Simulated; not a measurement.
# PrCo2Tb9, r2SCAN: a self-consistent calculation at fixed positions

Program: an electronic-structure code (development build), plane waves with its own PAW datasets. The cell is a known structure type with other elements put in, at an estimated volume. It was generated, and needn't be a real material.

## Input

Lengths are in Å, energies in eV and positions fractional. Keys for the starting density, mixing and convergence are left out.

```yaml
crystal:
  lattice:
    - [9.334128, 0.0, 0.0]
    - [-4.667064, 8.083592, 0.0]
    - [0.0, 0.0, 4.62612]
  atoms:
    - { symbol: Pr, position: [0.0, 0.0, 0.0] }
    - { symbol: Co, position: [0.3333, 0.6667, 0.0] }
    - { symbol: Co, position: [0.6666, 0.3333, 0.0] }
    - { symbol: Tb, position: [0.5, 0.0, 0.0] }
    - { symbol: Tb, position: [0.5, 0.5, 0.0] }
    - { symbol: Tb, position: [0.0, 0.5, 0.0] }
    - { symbol: Tb, position: [0.21273, 0.42546, 0.5] }
    - { symbol: Tb, position: [0.78727, 0.21273, 0.5] }
    - { symbol: Tb, position: [0.57454, 0.78727, 0.5] }
    - { symbol: Tb, position: [0.78727, 0.57454, 0.5] }
    - { symbol: Tb, position: [0.21273, 0.78727, 0.5] }
    - { symbol: Tb, position: [0.42546, 0.21273, 0.5] }
kpoints:
  mp_grid: { grid: [3, 3, 4], shift: [0.0, 0.0, 0.5] }
magnetization:
  spin_polarized: false
scf:
  occupations: { method: fermi_dirac }
hamiltonian:
  pseudopotentials: { kind: paw }
  xc: r2scan
basis:
  ecutwfc: 500
```

## Result

- Free energy: -106769.6312 eV per cell, -8897.4693 eV per atom (its zero depends on the PAW datasets)
- Energy extrapolated to zero smearing: -106768.8614 eV per cell
- Valence electrons: 218
- k-points at the start of the run: 18 (the crystal's symmetry wasn't imposed)
- Spin: not polarised

Electrons near each atom are the smooth valence density's integral over a sphere (radii in Å: Pr 1.40, Co 1.39, Tb 1.40). The spheres may overlap, only waves up to 11 Å⁻¹ are summed, and the values aren't ionic charges.

| Atom | Electrons |
|---|---|
| Pr 1 | 10.25 |
| Co 2 | 16.74 |
| Co 3 | 16.74 |
| Tb 4 | 16.98 |
| Tb 5 | 16.98 |
| Tb 6 | 16.98 |
| Tb 7 | 16.86 |
| Tb 8 | 16.86 |
| Tb 9 | 16.86 |
| Tb 10 | 16.86 |
| Tb 11 | 16.86 |
| Tb 12 | 16.86 |

Long-wave Fourier components of the smooth valence density, as its integral over the cell times exp(-iG·r), in electrons:

| h k l | d, Å | Re | Im |
|---|---|---|---|
| 0 1 0 | 8.084 | -37.4 | 0.00 |
| 1 0 0 | 8.084 | -37.4 | -0.01 |
| 1 -1 0 | 8.084 | -37.4 | -0.01 |
| 1 1 0 | 4.667 | 15.1 | 0.01 |
| 1 -2 0 | 4.667 | 15.1 | 0.01 |
| 2 -1 0 | 4.667 | 15.1 | 0.02 |
| 0 0 1 | 4.626 | -6.19 | 0.00 |
| 0 2 0 | 4.042 | 2.16 | 0.00 |
| 2 0 0 | 4.042 | 2.18 | -0.01 |
| 2 -2 0 | 4.042 | 2.18 | -0.01 |
| 0 1 1 | 4.015 | -8.55 | 0.00 |
| 0 1 -1 | 4.015 | -8.55 | 0.00 |
| 1 0 1 | 4.015 | -8.56 | 0.00 |
| 1 0 -1 | 4.015 | -8.56 | 0.00 |

This state isn't known to be the ground state.
